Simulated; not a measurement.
# Ag2NiF4, PBE: a self-consistent calculation at fixed positions

Program: an electronic-structure code (development build), plane waves with its own PAW datasets. The cell is a known structure type with other elements put in, then strained and with its atoms displaced. It was generated, and needn't be a real material.

## Input

Lengths are in Å, energies in eV and positions fractional. Keys for the starting density, mixing and convergence are left out.

```yaml
crystal:
  lattice:
    - [0.000844, 3.699869, -0.005416]
    - [3.697336, 0.000844, 0.005013]
    - [1.840916, 1.859189, -6.036626]
  atoms:
    - { symbol: Ag, position: [0.393617, 0.346304, 0.310382] }
    - { symbol: Ag, position: [0.651885, 0.602776, 0.731294] }
    - { symbol: Ni, position: [0.982439, 0.995982, 0.012036] }
    - { symbol: F, position: [0.507659, 0.982891, 0.991421] }
    - { symbol: F, position: [0.995356, 0.566097, 0.982148] }
    - { symbol: F, position: [0.147444, 0.100891, 0.69135] }
    - { symbol: F, position: [0.852771, 0.78109, 0.308132] }
kpoints:
  mp_grid: { grid: [5, 5, 3], shift: [0.0, 0.5, 0.5] }
magnetization:
  spin_polarized: false
scf:
  occupations: { method: fermi_dirac }
  lower_state_search: "off"
hamiltonian:
  pseudopotentials: { kind: paw }
  xc: pbe
basis:
  ecutwfc: 420
```

## Result

- Free energy: -24249.1597 eV per cell, -3464.1657 eV per atom (its zero depends on the PAW datasets)
- Energy extrapolated to zero smearing: -24249.1243 eV per cell
- Valence electrons: 84
- k-points at the start of the run: 38
- Spin: not polarised

Electrons near each atom are the smooth valence density's integral over a sphere (radii in Å: Ag 1.40, Ni 1.38, F 0.96). The spheres may overlap, only waves up to 11 Å⁻¹ are summed, and the values aren't ionic charges.

| Atom | Electrons |
|---|---|
| Ag 1 | 17.85 |
| Ag 2 | 17.89 |
| Ni 3 | 19.49 |
| F 4 | 6.80 |
| F 5 | 6.87 |
| F 6 | 6.69 |
| F 7 | 6.72 |

Long-wave Fourier components of the smooth valence density, as its integral over the cell times exp(-iG·r), in electrons:

| h k l | d, Å | Re | Im |
|---|---|---|---|
| 0 0 1 | 6.036 | 16.5 | 0.95 |
| 1 0 1 | 3.540 | 6.14 | 5.34 |
| 0 1 0 | 3.538 | 1.55 | 2.52 |
| 1 0 0 | 3.535 | 2.25 | 4.79 |
| 0 1 1 | 3.533 | 6.26 | 4.03 |
| 0 0 2 | 3.018 | -5.70 | 5.50 |
| 1 0 2 | 2.728 | 23.2 | -8.43 |
| 0 1 -1 | 2.726 | 23.7 | 6.41 |
| 1 0 -1 | 2.720 | 23.3 | 2.26 |
| 0 1 2 | 2.719 | 25.8 | -5.46 |
| 1 1 1 | 2.616 | 34.3 | 2.64 |
| 1 -1 0 | 2.615 | 34.1 | -10.7 |
| 1 -1 1 | 2.403 | -5.11 | 1.71 |
| 1 1 2 | 2.400 | -9.44 | 0.77 |

This state isn't known to be the ground state.
